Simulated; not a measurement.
# SnMnPd2, PBE: a self-consistent calculation at fixed positions

Program: an electronic-structure code (development build), plane waves with its own PAW datasets. The cell matches entry 1539374 of the Crystallography Open Database, at 1.023 times its volume per atom.

## Input

Lengths are in Å, energies in eV and positions fractional. Keys for the starting density, mixing and convergence are left out.

```yaml
crystal:
  lattice:
    - [0.0, 3.214815, 3.214815]
    - [3.214815, 0.0, 3.214815]
    - [3.214815, 3.214815, 0.0]
  atoms:
    - { symbol: Sn, position: [0.5, 0.5, 0.5] }
    - { symbol: Mn, position: [0.0, 0.0, 0.0] }
    - { symbol: Pd, position: [0.25, 0.25, 0.25] }
    - { symbol: Pd, position: [0.75, 0.75, 0.75] }
kpoints:
  mp_grid: { grid: [5, 5, 5], shift: [0.0, 0.0, 0.0] }
magnetization:
  spin_polarized: false
scf:
  occupations: { method: fermi_dirac }
  lower_state_search: "off"
hamiltonian:
  pseudopotentials: { kind: paw }
  xc: pbe
basis:
  ecutwfc: 420
```

## Result

- Free energy: -23868.4079 eV per cell, -5967.1020 eV per atom (its zero depends on the PAW datasets)
- Energy extrapolated to zero smearing: -23868.2505 eV per cell
- Valence electrons: 65
- k-points at the start of the run: 10
- Spin: not polarised

Electrons near each atom are the smooth valence density's integral over a sphere (radii in Å: Sn 1.40, Mn 1.40, Pd 1.40). The spheres may overlap, only waves up to 11 Å⁻¹ are summed, and the values aren't ionic charges.

| Atom | Electrons |
|---|---|
| Sn 1 | 12.32 |
| Mn 2 | 14.21 |
| Pd 3 | 17.34 |
| Pd 4 | 17.34 |

Long-wave Fourier components of the smooth valence density, as its integral over the cell times exp(-iG·r), in electrons:

| h k l | d, Å | Re | Im |
|---|---|---|---|
| 0 0 1 | 3.712 | 2.09 | 0.00 |
| 0 1 0 | 3.712 | 2.09 | 0.00 |
| 1 0 0 | 3.712 | 2.09 | 0.00 |
| 1 1 1 | 3.712 | 2.09 | 0.00 |
| 0 1 1 | 3.215 | -5.14 | 0.00 |
| 1 0 1 | 3.215 | -5.14 | 0.00 |
| 1 1 0 | 3.215 | -5.14 | 0.00 |
| 0 1 -1 | 2.273 | 32.2 | 0.00 |
| 1 0 -1 | 2.273 | 32.2 | 0.00 |
| 1 1 2 | 2.273 | 32.2 | 0.00 |
| 1 2 1 | 2.273 | 32.2 | 0.00 |
| 1 -1 0 | 2.273 | 32.2 | 0.00 |
| 2 1 1 | 2.273 | 32.2 | 0.00 |
| 1 2 2 | 1.939 | 2.27 | 0.00 |

This state isn't known to be the ground state.
